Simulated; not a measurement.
# PtCoF6, PBE +U: a self-consistent calculation at fixed positions

Program: an electronic-structure code (development build), plane waves with its own PAW datasets. The cell is strained, with displaced atoms. It was generated, and needn't be a real material.

## Input

Lengths are in Å, energies in eV and positions fractional. Keys for the starting density, mixing and convergence are left out.

```yaml
crystal:
  lattice:
    - [4.878274, -0.026065, 0.128072]
    - [-2.461711, 4.163867, -0.130777]
    - [0.13296, -2.838171, 4.613749]
  atoms:
    - { symbol: Pt, position: [0.99353, 0.984159, 0.990344] }
    - { symbol: Co, position: [0.50201, 0.004616, 0.506692] }
    - { symbol: F, position: [0.234401, 0.891484, 0.754819] }
    - { symbol: F, position: [0.865844, 0.110117, 0.749128] }
    - { symbol: F, position: [0.620741, 0.488226, 0.742889] }
    - { symbol: F, position: [0.769635, 0.128396, 0.237826] }
    - { symbol: F, position: [0.119053, 0.888593, 0.2663] }
    - { symbol: F, position: [0.366742, 0.511505, 0.248187] }
kpoints:
  mp_grid: { grid: [5, 5, 4], shift: [0.5, 0.5, 0.0] }
magnetization:
  spin_polarized: true
scf:
  occupations: { method: fermi_dirac, width: 0.1085 }
hamiltonian:
  pseudopotentials: { kind: paw }
  xc: pbe
  hubbard:
    projectors: all-electron-ortho-atomic
    sites: [{ species: Co, l: d, u_eff: 2.92 }]
basis:
  ecutwfc: 420
```

## Result

- Free energy: -22491.9932 eV per cell, -2811.4992 eV per atom (its zero depends on the PAW datasets)
- Energy extrapolated to zero smearing: -22491.9930 eV per cell
- Valence electrons: 77
- k-points at the start of the run: 51
- Spin: collinear
- Total spin moment of the cell: about 3.0 μB

Electrons near each atom are the smooth valence density's integral over a sphere (radii in Å: Pt 1.40, Co 1.39, F 0.96). The spheres may overlap, only waves up to 11 Å⁻¹ are summed, and the values aren't ionic charges. The spin moments are the program's own, from other spheres that don't overlap.

| Atom | Electrons | Spin moment, μB |
|---|---|---|
| Pt 1 | 18.43 | 0.04 |
| Co 2 | 17.46 | 2.41 |
| F 3 | 6.94 | 0.03 |
| F 4 | 6.76 | 0.03 |
| F 5 | 6.84 | 0.05 |
| F 6 | 6.87 | 0.03 |
| F 7 | 6.73 | 0.03 |
| F 8 | 6.79 | 0.04 |

Eigenvalues of the Hubbard occupation matrices (spin up; spin down):

- Co 2 3d: 0.95 0.98 1.00 1.00 1.00; 0.07 0.11 0.14 0.97 0.98

Long-wave Fourier components of the smooth valence density, as the integral over the cell of the density times exp(-iG·r), in electrons:

| h k l | d, Å | Re | Im |
|---|---|---|---|
| 0 0 1 | 4.563 | -0.80 | 1.44 |
| 1 0 0 | 4.034 | 0.51 | 0.75 |
| 0 1 -1 | 4.006 | -1.22 | -0.85 |
| 1 -1 0 | 3.965 | 0.62 | -0.99 |
| 1 -1 1 | 3.693 | 32.0 | 0.99 |
| 1 0 -1 | 3.526 | 30.0 | 1.42 |
| 0 1 0 | 3.500 | 31.0 | 0.30 |
| 1 0 1 | 2.687 | 16.6 | -0.04 |
| 0 1 -2 | 2.681 | 17.7 | -0.11 |
| 1 -1 -1 | 2.582 | 14.3 | 0.17 |
| 2 -1 0 | 2.437 | 6.02 | -0.90 |
| 1 -2 1 | 2.416 | 5.76 | -1.06 |
| 1 1 -1 | 2.396 | 7.61 | 1.20 |
| 1 -1 2 | 2.363 | -2.27 | 1.28 |

This state isn't known to be the ground state.
